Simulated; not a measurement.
# Sm2K2S4, PBE: a self-consistent calculation at fixed positions

Program: an electronic-structure code (development build), plane waves with its own PAW datasets. The cell is a known structure type with other elements put in, at an estimated volume. It was generated, and needn't be a real material.

## Input

Lengths are in Å, energies in eV and positions fractional. Keys for the starting density, mixing and convergence are left out.

```yaml
crystal:
  lattice:
    - [2.053602, 3.556943, 0.0]
    - [6.160804, -3.556943, 0.0]
    - [-2.053601, 1.185648, 7.289887]
  atoms:
    - { symbol: Sm, position: [0.0, 0.5, 0.5], spin: 5.0 }
    - { symbol: Sm, position: [0.5, 0.0, 0.5], spin: 5.0 }
    - { symbol: K, position: [0.0, 0.0, 0.0] }
    - { symbol: K, position: [0.5, 0.5, 0.0] }
    - { symbol: S, position: [0.0, 0.23536, 0.70608] }
    - { symbol: S, position: [0.5, 0.73536, 0.70608] }
    - { symbol: S, position: [0.0, 0.76464, 0.29392] }
    - { symbol: S, position: [0.5, 0.26464, 0.29392] }
kpoints:
  mp_grid: { grid: [5, 3, 3], shift: [0.5, 0.5, 0.5] }
magnetization:
  spin_polarized: true
  magnetic_field: 9.85
scf:
  occupations: { method: fermi_dirac, width: 0.0285 }
hamiltonian:
  pseudopotentials: { kind: paw }
  xc: pbe
basis:
  ecutwfc: 420
```

## Result

- Free energy: -23186.5014 eV per cell, -2898.3127 eV per atom (its zero depends on the PAW datasets)
- Energy extrapolated to zero smearing: -23186.4945 eV per cell
- Valence electrons: 74
- k-points at the start of the run: 23 (the crystal's symmetry wasn't imposed)
- Spin: collinear
- Total spin moment of the cell: about 10.0 μB

Electrons near each atom are the smooth valence density's integral over a sphere (radii in Å: Sm 1.40, K 1.40, S 1.32). The spheres may overlap, only waves up to 11 Å⁻¹ are summed, and the values aren't ionic charges. The spin moments are the program's own, from other spheres that don't overlap.

| Atom | Electrons | Spin moment, μB |
|---|---|---|
| Sm 1 | 13.67 | 5.21 |
| Sm 2 | 13.67 | 5.21 |
| K 3 | 7.86 | -0.01 |
| K 4 | 7.86 | -0.01 |
| S 5 | 5.36 | -0.14 |
| S 6 | 5.36 | -0.13 |
| S 7 | 5.36 | -0.14 |
| S 8 | 5.36 | -0.13 |

Long-wave Fourier components of the smooth valence density, as its integral over the cell times exp(-iG·r), in electrons:

| h k l | d, Å | Re | Im |
|---|---|---|---|
| 0 0 1 | 7.290 | -18.1 | 0.00 |
| 0 0 2 | 3.645 | 20.0 | 0.00 |
| 1 -1 0 | 3.511 | -7.00 | 0.00 |
| 1 1 0 | 3.511 | -7.00 | 0.00 |
| 0 2 -1 | 3.511 | -7.00 | 0.00 |
| 1 -1 1 | 3.382 | 17.7 | 0.00 |
| 1 1 -1 | 3.382 | 17.7 | 0.00 |
| 0 2 0 | 3.382 | 17.7 | 0.00 |
| 1 -1 -1 | 2.982 | 37.3 | 0.00 |
| 1 1 1 | 2.982 | 37.3 | 0.00 |
| 0 2 -2 | 2.982 | 37.3 | 0.00 |
| 1 -1 2 | 2.760 | -2.56 | 0.00 |
| 1 1 -2 | 2.760 | -2.56 | 0.00 |
| 0 2 1 | 2.760 | -2.56 | 0.00 |

This state isn't known to be the ground state. An open f shell has many self-consistent states, and a run often ends in a higher one.
